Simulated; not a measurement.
# Pt4O8, PBE: a self-consistent calculation at fixed positions

Program: an electronic-structure code (development build), plane waves with its own PAW datasets. The cell is a slab in vacuum. It was generated, and needn't be a real material.

## Input

Lengths are in Å, energies in eV and positions fractional. Keys for the starting density, mixing and convergence are left out.

```yaml
crystal:
  lattice:
    - [4.317542, 0.0, 0.0]
    - [0.040118, -3.028563, 0.0]
    - [0.0, 0.0, 24.95126606]
  atoms:
    - { symbol: Pt, position: [0.992789, 0.975506, 0.46009884] }
    - { symbol: Pt, position: [0.046017, 0.996261, 0.63528865] }
    - { symbol: Pt, position: [0.514271, 0.503418, 0.36660138] }
    - { symbol: Pt, position: [0.498348, 0.573009, 0.54255807] }
    - { symbol: O, position: [0.289826, 0.958166, 0.34066408] }
    - { symbol: O, position: [0.236819, 0.054259, 0.51635432] }
    - { symbol: O, position: [0.73829, 0.992534, 0.39548392] }
    - { symbol: O, position: [0.754138, 0.034247, 0.56679253] }
    - { symbol: O, position: [0.744146, 0.51846, 0.47911384] }
    - { symbol: O, position: [0.811181, 0.496509, 0.65933592] }
    - { symbol: O, position: [0.261787, 0.546703, 0.42941081] }
    - { symbol: O, position: [0.252202, 0.55016, 0.60565734] }
kpoints:
  mp_grid: { grid: [4, 6, 1], shift: [0.5, 0.0, 0.0] }
magnetization:
  spin_polarized: false
scf:
  occupations: { method: fermi_dirac, width: 0.0105 }
  lower_state_search: "off"
hamiltonian:
  pseudopotentials: { kind: paw }
  xc: pbe
efield:
  axis: 3
  dipole_correction: true
basis:
  ecutwfc: 420
```

## Result

- Free energy: -54610.3854 eV per cell, -4550.8655 eV per atom (its zero depends on the PAW datasets)
- Energy extrapolated to zero smearing: -54610.3836 eV per cell
- Valence electrons: 120
- k-points at the start of the run: 12
- Spin: not polarised

Electrons near each atom are the smooth valence density's integral over a sphere (radii in Å: Pt 1.40, O 0.95). The spheres may overlap, only waves up to 11 Å⁻¹ are summed, and the values aren't ionic charges.

| Atom | Electrons |
|---|---|
| Pt 1 | 18.31 |
| Pt 2 | 17.85 |
| Pt 3 | 17.91 |
| Pt 4 | 17.97 |
| O 5 | 5.72 |
| O 6 | 5.94 |
| O 7 | 5.84 |
| O 8 | 5.73 |
| O 9 | 5.91 |
| O 10 | 5.67 |
| O 11 | 5.77 |
| O 12 | 5.93 |

Long-wave Fourier components of the smooth valence density, as the integral over the cell of the density times exp(-iG·r), in electrons:

| h k l | d, Å | Re | Im |
|---|---|---|---|
| 0 0 1 | 24.951 | -96.8 | 0.17 |
| 0 0 2 | 12.476 | 43.1 | 0.04 |
| 0 0 3 | 8.317 | 5.69 | -0.54 |
| 0 0 4 | 6.238 | -23.3 | 0.84 |
| 0 0 5 | 4.990 | 10.3 | -0.55 |
| 1 0 0 | 4.317 | -0.30 | -2.41 |
| 1 0 1 | 4.254 | -0.78 | 17.3 |
| 1 0 -1 | 4.254 | 1.55 | -14.6 |
| 0 0 6 | 4.159 | 11.6 | -0.20 |
| 1 0 2 | 4.080 | -1.26 | -15.1 |
| 1 0 -2 | 4.080 | 0.55 | 17.3 |
| 1 0 3 | 3.832 | 4.65 | -5.16 |
| 1 0 -3 | 3.832 | -5.16 | -0.78 |
| 0 0 7 | 3.564 | -20.2 | 0.77 |

This state isn't known to be the ground state.
